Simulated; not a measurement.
# O6H6Y2, a composed functional: a self-consistent calculation at fixed positions

Program: an electronic-structure code (development build), plane waves with its own PAW datasets. The cell comes from a database entry, at a slightly scaled volume.

## Input

Lengths are in Å, energies in eV and positions fractional. Keys for the starting density, mixing and convergence are left out.

```yaml
crystal:
  lattice:
    - [6.352908, 0.0, 0.0]
    - [-3.176454, 5.501785, 0.0]
    - [0.0, 0.0, 3.596024]
  atoms:
    - { symbol: O, position: [0.3958, 0.3116, 0.25] }
    - { symbol: O, position: [0.0842, 0.3958, 0.75] }
    - { symbol: O, position: [0.6884, 0.0842, 0.25] }
    - { symbol: O, position: [0.6042, 0.6884, 0.75] }
    - { symbol: O, position: [0.9158, 0.6042, 0.25] }
    - { symbol: O, position: [0.3116, 0.9158, 0.75] }
    - { symbol: H, position: [0.258456, 0.143656, 0.25] }
    - { symbol: H, position: [0.1148, 0.258456, 0.75] }
    - { symbol: H, position: [0.856344, 0.1148, 0.25] }
    - { symbol: H, position: [0.741544, 0.856344, 0.75] }
    - { symbol: H, position: [0.8852, 0.741544, 0.25] }
    - { symbol: H, position: [0.143656, 0.8852, 0.75] }
    - { symbol: "Y", position: [0.33333, 0.66667, 0.25] }
    - { symbol: "Y", position: [0.66666, 0.33333, 0.75] }
kpoints:
  mp_grid: { grid: [3, 3, 5], shift: [0.0, 0.0, 0.5] }
magnetization:
  spin_polarized: false
scf:
  occupations: { method: fermi_dirac }
  lower_state_search: "off"
hamiltonian:
  pseudopotentials: { kind: paw }
  xc: { exchange: rpw86, correlation: lyp }
basis:
  ecutwfc: 420
```

## Result

- Free energy: -11324.7219 eV per cell, -808.9087 eV per atom (its zero depends on the PAW datasets)
- Energy extrapolated to zero smearing: -11324.7219 eV per cell
- Valence electrons: 64
- k-points at the start of the run: 9
- Spin: not polarised

Electrons near each atom are the smooth valence density's integral over a sphere (radii in Å: O 0.95, H 0.66, Y 1.40). The spheres may overlap, only waves up to 11 Å⁻¹ are summed, and the values aren't ionic charges.

| Atom | Electrons |
|---|---|
| O 1 | 5.86 |
| O 2 | 5.86 |
| O 3 | 5.86 |
| O 4 | 5.86 |
| O 5 | 5.86 |
| O 6 | 5.86 |
| H 7 | 1.03 |
| H 8 | 1.03 |
| H 9 | 1.03 |
| H 10 | 1.03 |
| H 11 | 1.03 |
| H 12 | 1.03 |
| Y 13 | 8.77 |
| Y 14 | 8.77 |

Long-wave Fourier components of the smooth valence density, as its integral over the cell times exp(-iG·r), in electrons:

| h k l | d, Å | Re | Im |
|---|---|---|---|
| 0 1 0 | 5.502 | -9.84 | 0.00 |
| 1 0 0 | 5.502 | -9.84 | 0.00 |
| 1 -1 0 | 5.502 | -9.84 | 0.00 |
| 1 1 0 | 3.176 | -0.09 | 0.00 |
| 2 -1 0 | 3.176 | -0.09 | 0.00 |
| 1 -2 0 | 3.176 | -0.09 | 0.00 |
| 0 1 1 | 3.010 | 1.13 | 0.00 |
| 0 1 -1 | 3.010 | -1.13 | 0.00 |
| 1 0 1 | 3.010 | -1.13 | 0.00 |
| 1 0 -1 | 3.010 | 1.13 | 0.00 |
| 1 -1 1 | 3.010 | 1.13 | 0.00 |
| 1 -1 -1 | 3.010 | -1.13 | 0.00 |
| 0 2 0 | 2.751 | -5.71 | 0.00 |
| 2 0 0 | 2.751 | -5.71 | 0.00 |

This state isn't known to be the ground state.
